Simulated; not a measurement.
# Mg2Cu4O6, PBE +U: a self-consistent calculation at fixed positions

Program: an electronic-structure code (development build), plane waves with its own PAW datasets. The cell matches entry 2002199 of the Crystallography Open Database, at 0.968 times its volume per atom.

## Input

Lengths are in Å, energies in eV and positions fractional. Keys for the starting density, mixing and convergence are left out.

```yaml
crystal:
  lattice:
    - [3.95615954, 0.0, 0.0]
    - [0.0, 9.24752294, 0.0]
    - [0.0, 0.0, 3.15503724]
  atoms:
    - { symbol: Mg, position: [0.25, 0.25, 0.369] }
    - { symbol: Mg, position: [0.75, 0.75, 0.631] }
    - { symbol: Cu, position: [0.75, 0.086, 0.82] }
    - { symbol: Cu, position: [0.75, 0.414, 0.82] }
    - { symbol: Cu, position: [0.25, 0.914, 0.18] }
    - { symbol: Cu, position: [0.25, 0.586, 0.18] }
    - { symbol: O, position: [0.75, 0.25, 0.453] }
    - { symbol: O, position: [0.25, 0.75, 0.547] }
    - { symbol: O, position: [0.25, 0.094, 0.869] }
    - { symbol: O, position: [0.25, 0.406, 0.869] }
    - { symbol: O, position: [0.75, 0.906, 0.131] }
    - { symbol: O, position: [0.75, 0.594, 0.131] }
kpoints:
  mp_grid: { grid: [5, 2, 6], shift: [0.0, 0.0, 0.5] }
magnetization:
  spin_polarized: true
scf:
  occupations: { method: fermi_dirac }
hamiltonian:
  pseudopotentials: { kind: paw }
  xc: pbe
  hubbard: { projectors: atomic, sites: [{ species: Cu, l: d, u_eff: 2.55 }] }
basis:
  ecutwfc: 420
```

## Result

- Free energy: -33750.6001 eV per cell, -2812.5500 eV per atom (its zero depends on the PAW datasets)
- Energy extrapolated to zero smearing: -33750.5225 eV per cell
- Valence electrons: 132
- k-points at the start of the run: 18
- Spin: collinear, with every site's spin moment under 0.01 μB

Electrons near each atom are the smooth valence density's integral over a sphere (radii in Å: Mg 1.40, Cu 1.40, O 0.95). The spheres may overlap, only waves up to 11 Å⁻¹ are summed, and the values aren't ionic charges.

| Atom | Electrons |
|---|---|
| Mg 1 | 9.75 |
| Mg 2 | 9.75 |
| Cu 3 | 19.17 |
| Cu 4 | 19.17 |
| Cu 5 | 19.17 |
| Cu 6 | 19.17 |
| O 7 | 5.75 |
| O 8 | 5.75 |
| O 9 | 5.71 |
| O 10 | 5.71 |
| O 11 | 5.71 |
| O 12 | 5.71 |

Long-wave Fourier components of the smooth valence density, as its integral over the cell times exp(-iG·r), in electrons:

| h k l | d, Å | Re | Im |
|---|---|---|---|
| 0 2 0 | 4.624 | 12.2 | 0.00 |
| 1 1 0 | 3.637 | 15.6 | 0.00 |
| 1 -1 0 | 3.637 | -15.6 | 0.00 |
| 0 0 1 | 3.155 | 18.9 | 0.00 |
| 0 1 1 | 2.986 | 21.1 | 0.00 |
| 0 1 -1 | 2.986 | -21.1 | 0.00 |
| 0 2 1 | 2.606 | 31.7 | 0.00 |
| 0 2 -1 | 2.606 | 31.7 | 0.00 |
| 1 0 1 | 2.467 | -43.5 | 0.00 |
| 1 0 -1 | 2.467 | 43.5 | 0.00 |
| 1 3 0 | 2.432 | 42.5 | 0.00 |
| 1 -3 0 | 2.432 | -42.5 | 0.00 |
| 1 1 1 | 2.383 | 7.23 | 0.00 |
| 1 1 -1 | 2.383 | 7.23 | 0.00 |

This state isn't known to be the ground state.
